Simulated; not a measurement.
# F6K2, a composed functional: a self-consistent calculation at fixed positions

Program: an electronic-structure code (development build), plane waves with its own PAW datasets. The cell is a crystal's, with a point defect. It was generated, and needn't be a real material.

## Input

Lengths are in Å, energies in eV and positions fractional. Keys for the starting density, mixing and convergence are left out.

```yaml
crystal:
  lattice:
    - [2.893293, 4.980713, 0.051536]
    - [-3.034623, 5.062309, -0.069276]
    - [0.094755, -0.008033, 4.678517]
  atoms:
    - { symbol: F, position: [0.157944, 0.678537, 0.763417] }
    - { symbol: F, position: [0.177855, 0.147466, 0.778974] }
    - { symbol: F, position: [0.665258, 0.159518, 0.768695] }
    - { symbol: F, position: [0.826463, 0.331038, 0.22318] }
    - { symbol: F, position: [0.326559, 0.849532, 0.246615] }
    - { symbol: F, position: [0.841895, 0.843022, 0.213133] }
    - { symbol: K, position: [0.326801, 0.327568, 0.305839] }
    - { symbol: K, position: [0.693394, 0.645227, 0.692755] }
kpoints:
  mp_grid: { grid: [4, 4, 4], shift: [0.5, 0.0, 0.5] }
magnetization:
  spin_polarized: false
scf:
  occupations: { method: methfessel_paxton, width: 0.1113 }
  lower_state_search: "off"
hamiltonian:
  pseudopotentials: { kind: paw }
  xc: { exchange: b88, correlation: lda }
basis:
  ecutwfc: 420
```

## Result

- Free energy: -8031.9242 eV per cell, -1003.9905 eV per atom (its zero depends on the PAW datasets)
- Energy extrapolated to zero smearing: -8031.9126 eV per cell
- Valence electrons: 60
- k-points at the start of the run: 32
- Spin: not polarised

Electrons near each atom are the smooth valence density's integral over a sphere (radii in Å: F 0.96, K 1.40). The spheres may overlap, only waves up to 11 Å⁻¹ are summed, and the values aren't ionic charges.

| Atom | Electrons |
|---|---|
| F 1 | 6.42 |
| F 2 | 6.41 |
| F 3 | 6.42 |
| F 4 | 6.44 |
| F 5 | 6.41 |
| F 6 | 6.41 |
| K 7 | 7.81 |
| K 8 | 7.81 |

Long-wave Fourier components of the smooth valence density, as its integral over the cell times exp(-iG·r), in electrons:

| h k l | d, Å | Re | Im |
|---|---|---|---|
| 0 1 0 | 5.164 | 1.20 | -0.47 |
| 1 0 0 | 5.040 | 0.96 | 0.13 |
| 1 1 0 | 5.020 | -0.39 | 0.11 |
| 0 0 1 | 4.676 | 0.38 | 0.07 |
| 0 1 -1 | 3.531 | 3.69 | -0.01 |
| 1 0 1 | 3.486 | 2.98 | 1.27 |
| 1 1 -1 | 3.426 | 3.15 | 0.76 |
| 1 1 1 | 3.417 | 1.39 | 0.17 |
| 0 1 1 | 3.404 | 2.88 | -0.91 |
| 1 0 -1 | 3.373 | 3.02 | 0.63 |
| 1 -1 0 | 2.961 | -0.90 | -3.88 |
| 1 2 0 | 2.949 | -0.64 | 0.88 |
| 2 1 0 | 2.880 | -0.82 | 1.06 |
| 0 2 0 | 2.582 | -16.1 | -0.26 |

This state isn't known to be the ground state.
